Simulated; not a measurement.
# C6SiH14, r2SCAN: a self-consistent calculation at fixed positions

Program: an electronic-structure code (development build), plane waves with its own PAW datasets. The system is an isolated atom, molecule or cluster in a periodic box.

## Input

Lengths are in Å, energies in eV and positions fractional. Keys for the starting density, mixing and convergence are left out.

```yaml
crystal:
  lattice:
    - [12.08006, 0.0, 0.0]
    - [0.0, 14.635946, 0.0]
    - [0.0, 0.0, 13.032274]
  atoms:
    - { symbol: C, position: [0.457837753, 0.680961381, 0.499644926] }
    - { symbol: C, position: [0.417705557, 0.601971758, 0.567663534] }
    - { symbol: C, position: [0.506249068, 0.577438391, 0.646206673] }
    - { symbol: C, position: [0.397959945, 0.51934171, 0.498489375] }
    - { symbol: C, position: [0.482097652, 0.48687013, 0.44615025] }
    - { symbol: C, position: [0.459844653, 0.401356235, 0.375213218] }
    - { symbol: Si, position: [0.57804671, 0.316955853, 0.389279743] }
    - { symbol: H, position: [0.5264501, 0.663534424, 0.461385675] }
    - { symbol: H, position: [0.398720551, 0.704863491, 0.454703425] }
    - { symbol: H, position: [0.48121787, 0.736833788, 0.552397324] }
    - { symbol: H, position: [0.340367044, 0.621011452, 0.599675919] }
    - { symbol: H, position: [0.465305632, 0.532132962, 0.704450171] }
    - { symbol: H, position: [0.53177067, 0.637132721, 0.679636278] }
    - { symbol: H, position: [0.574730092, 0.54193749, 0.620727754] }
    - { symbol: H, position: [0.318846632, 0.489020043, 0.495120096] }
    - { symbol: H, position: [0.563215822, 0.505434513, 0.451433555] }
    - { symbol: H, position: [0.386911453, 0.371246438, 0.397032289] }
    - { symbol: H, position: [0.455575648, 0.426284995, 0.296183137] }
    - { symbol: H, position: [0.681153368, 0.374240316, 0.390984077] }
    - { symbol: H, position: [0.580804164, 0.263166212, 0.295549829] }
    - { symbol: H, position: [0.560326578, 0.2640374, 0.477442811] }
kpoints:
  mp_grid: { grid: [1, 1, 1], shift: [0.0, 0.0, 0.0] }
magnetization:
  spin_polarized: false
scf:
  occupations: { method: gaussian, width: 0.1041 }
  lower_state_search: "off"
hamiltonian:
  pseudopotentials: { kind: paw }
  xc: r2scan
basis:
  ecutwfc: 500
```

## Result

- Free energy: -2372.7234 eV per cell, -112.9868 eV per atom (its zero depends on the PAW datasets)
- Energy extrapolated to zero smearing: -2372.7234 eV per cell
- Valence electrons: 42
- k-points at the start of the run: 1
- Spin: not polarised

Electrons near each atom are the smooth valence density's integral over a sphere (radii in Å: C 1.06, Si 1.40, H 0.66). The spheres may overlap, only waves up to 11 Å⁻¹ are summed, and the values aren't ionic charges.

| Atom | Electrons |
|---|---|
| C 1 | 4.85 |
| C 2 | 4.72 |
| C 3 | 4.76 |
| C 4 | 4.71 |
| C 5 | 4.68 |
| C 6 | 4.55 |
| Si 7 | 4.22 |
| H 8 | 1.01 |
| H 9 | 1.02 |
| H 10 | 0.87 |
| H 11 | 0.93 |
| H 12 | 0.85 |
| H 13 | 0.97 |
| H 14 | 0.96 |
| H 15 | 0.92 |
| H 16 | 0.97 |
| H 17 | 0.96 |
| H 18 | 0.87 |
| H 19 | 0.72 |
| H 20 | 0.75 |
| H 21 | 0.78 |

Long-wave Fourier components of the smooth valence density, as its integral over the cell times exp(-iG·r), in electrons:

| h k l | d, Å | Re | Im |
|---|---|---|---|
| 0 1 0 | 14.636 | -29.2 | 2.91 |
| 0 0 1 | 13.032 | -32.9 | -2.48 |
| 1 0 0 | 12.080 | -36.1 | -5.34 |
| 0 1 1 | 9.733 | 13.3 | -3.74 |
| 0 1 -1 | 9.733 | 32.5 | -4.13 |
| 1 1 0 | 9.316 | 29.9 | 2.18 |
| 1 -1 0 | 9.316 | 20.2 | 8.54 |
| 1 0 1 | 8.859 | 29.6 | 7.13 |
| 1 0 -1 | 8.859 | 26.6 | 3.63 |
| 1 1 1 | 7.579 | -15.6 | -1.55 |
| 1 1 -1 | 7.579 | -31.3 | -0.50 |
| 1 -1 1 | 7.579 | -23.9 | -8.20 |
| 1 -1 -1 | 7.579 | -6.78 | -9.43 |
| 0 2 0 | 7.318 | 6.84 | -4.90 |

This state isn't known to be the ground state.
